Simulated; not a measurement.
# Ba2Na2O6B2, a composed functional: a self-consistent calculation at fixed positions

Program: an electronic-structure code (development build), plane waves with its own PAW datasets. The cell matches entry 2003991 of the Crystallography Open Database, at 0.983 times its volume per atom.

## Input

Lengths are in Å, energies in eV and positions fractional. Keys for the starting density, mixing and convergence are left out.

```yaml
crystal:
  lattice:
    - [4.752643, 2.762309, 0.0]
    - [4.752643, -2.762309, 0.0]
    - [0.94509, 0.0, -6.069862]
  atoms:
    - { symbol: Ba, position: [0.6666, 0.6666, 0.2564] }
    - { symbol: Ba, position: [0.3334, 0.3334, 0.7436] }
    - { symbol: Na, position: [0.0, 0.0, 0.0] }
    - { symbol: Na, position: [0.0, 0.0, 0.5] }
    - { symbol: O, position: [0.7977, 0.7977, 0.822] }
    - { symbol: O, position: [0.2023, 0.2023, 0.178] }
    - { symbol: O, position: [0.8153, 0.3893, 0.709] }
    - { symbol: O, position: [0.6107, 0.1847, 0.291] }
    - { symbol: O, position: [0.1847, 0.6107, 0.291] }
    - { symbol: O, position: [0.3893, 0.8153, 0.709] }
    - { symbol: B, position: [0.668, 0.668, 0.743] }
    - { symbol: B, position: [0.332, 0.332, 0.257] }
kpoints:
  mp_grid: { grid: [4, 4, 3], shift: [0.0, 0.0, 0.5] }
magnetization:
  spin_polarized: false
scf:
  occupations: { method: methfessel_paxton, width: 0.0742 }
  lower_state_search: "off"
hamiltonian:
  pseudopotentials: { kind: paw }
  xc: { exchange: rpw86, correlation: pbe }
basis:
  ecutwfc: 420
```

## Result

- Free energy: -18773.4813 eV per cell, -1564.4568 eV per atom (its zero depends on the PAW datasets)
- Energy extrapolated to zero smearing: -18773.4813 eV per cell
- Valence electrons: 80
- k-points at the start of the run: 17
- Spin: not polarised

Electrons near each atom are the smooth valence density's integral over a sphere (radii in Å: Ba 1.40, Na 1.40, O 0.95, B 1.15). The spheres may overlap, only waves up to 11 Å⁻¹ are summed, and the values aren't ionic charges.

| Atom | Electrons |
|---|---|
| Ba 1 | 7.40 |
| Ba 2 | 7.40 |
| Na 3 | 8.40 |
| Na 4 | 8.45 |
| O 5 | 5.85 |
| O 6 | 5.85 |
| O 7 | 5.88 |
| O 8 | 5.88 |
| O 9 | 5.88 |
| O 10 | 5.88 |
| B 11 | 5.49 |
| B 12 | 5.49 |

Long-wave Fourier components of the smooth valence density, as the integral over the cell of the density times exp(-iG·r), in electrons:

| h k l | d, Å | Re | Im |
|---|---|---|---|
| 0 0 1 | 6.070 | -1.65 | 0.00 |
| 0 1 0 | 4.762 | 6.54 | 0.00 |
| 1 0 0 | 4.762 | 6.54 | 0.00 |
| 1 1 0 | 4.696 | 4.39 | 0.00 |
| 1 1 1 | 4.026 | 2.84 | 0.00 |
| 0 1 1 | 3.897 | -3.12 | 0.00 |
| 1 0 1 | 3.897 | -3.12 | 0.00 |
| 0 1 -1 | 3.612 | 8.57 | 0.00 |
| 1 0 -1 | 3.612 | 8.57 | 0.00 |
| 1 1 -1 | 3.465 | -13.2 | 0.00 |
| 0 0 2 | 3.035 | -18.0 | 0.00 |
| 1 -1 0 | 2.762 | 13.8 | 0.00 |
| 1 1 2 | 2.749 | 5.18 | 0.00 |
| 1 2 0 | 2.724 | 15.1 | 0.00 |

This state isn't known to be the ground state.
